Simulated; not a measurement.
# HoRh3B, a composed functional: a self-consistent calculation at fixed positions

Program: an electronic-structure code (development build), plane waves with its own PAW datasets. The cell is strained, with displaced atoms. It was generated, and needn't be a real material.

## Input

Lengths are in Å, energies in eV and positions fractional. Keys for the starting density, mixing and convergence are left out.

```yaml
crystal:
  lattice:
    - [4.264544, 0.004783, 0.029617]
    - [0.004783, 4.304275, 0.033506]
    - [0.029617, 0.033506, 4.289689]
  atoms:
    - { symbol: Ho, position: [0.965878, 0.009625, 0.04897] }
    - { symbol: Rh, position: [0.013686, 0.506831, 0.525152] }
    - { symbol: Rh, position: [0.499329, 0.026465, 0.529623] }
    - { symbol: Rh, position: [0.517917, 0.487704, 0.001713] }
    - { symbol: B, position: [0.519411, 0.481694, 0.514894] }
kpoints:
  mp_grid: { grid: [4, 4, 4], shift: [0.5, 0.5, 0.0] }
magnetization:
  spin_polarized: false
scf:
  occupations: { method: fermi_dirac }
  lower_state_search: "off"
hamiltonian:
  pseudopotentials: { kind: paw }
  xc: { exchange: slater, correlation: pbe }
basis:
  ecutwfc: 420
```

## Result

- Free energy: -29853.2717 eV per cell, -5970.6543 eV per atom (its zero depends on the PAW datasets)
- Energy extrapolated to zero smearing: -29852.8372 eV per cell
- Valence electrons: 75
- k-points at the start of the run: 32
- Spin: not polarised

Electrons near each atom are the smooth valence density's integral over a sphere (radii in Å: Ho 1.40, Rh 1.40, B 1.15). The spheres may overlap, only waves up to 11 Å⁻¹ are summed, and the values aren't ionic charges.

| Atom | Electrons |
|---|---|
| Ho 1 | 18.97 |
| Rh 2 | 16.27 |
| Rh 3 | 16.32 |
| Rh 4 | 16.28 |
| B 5 | 3.28 |

Long-wave Fourier components of the smooth valence density, as its integral over the cell times exp(-iG·r), in electrons:

| h k l | d, Å | Re | Im |
|---|---|---|---|
| 0 1 0 | 4.304 | 0.95 | -3.95 |
| 0 0 1 | 4.289 | 0.73 | -0.36 |
| 1 0 0 | 4.264 | 0.79 | 4.05 |
| 0 1 1 | 3.062 | 3.75 | -4.02 |
| 1 0 1 | 3.045 | 4.32 | 0.42 |
| 1 1 0 | 3.032 | 4.25 | 4.86 |
| 1 -1 0 | 3.026 | 3.59 | -0.04 |
| 0 1 -1 | 3.015 | 3.68 | 3.72 |
| 1 0 -1 | 3.003 | 2.23 | 9.05 |
| 1 1 1 | 2.501 | 36.4 | -7.68 |
| 1 -1 -1 | 2.474 | 34.3 | 9.02 |
| 1 -1 1 | 2.471 | 36.7 | -3.66 |
| 1 1 -1 | 2.452 | 35.5 | 5.22 |
| 0 2 0 | 2.152 | 32.2 | -2.99 |

This state isn't known to be the ground state.
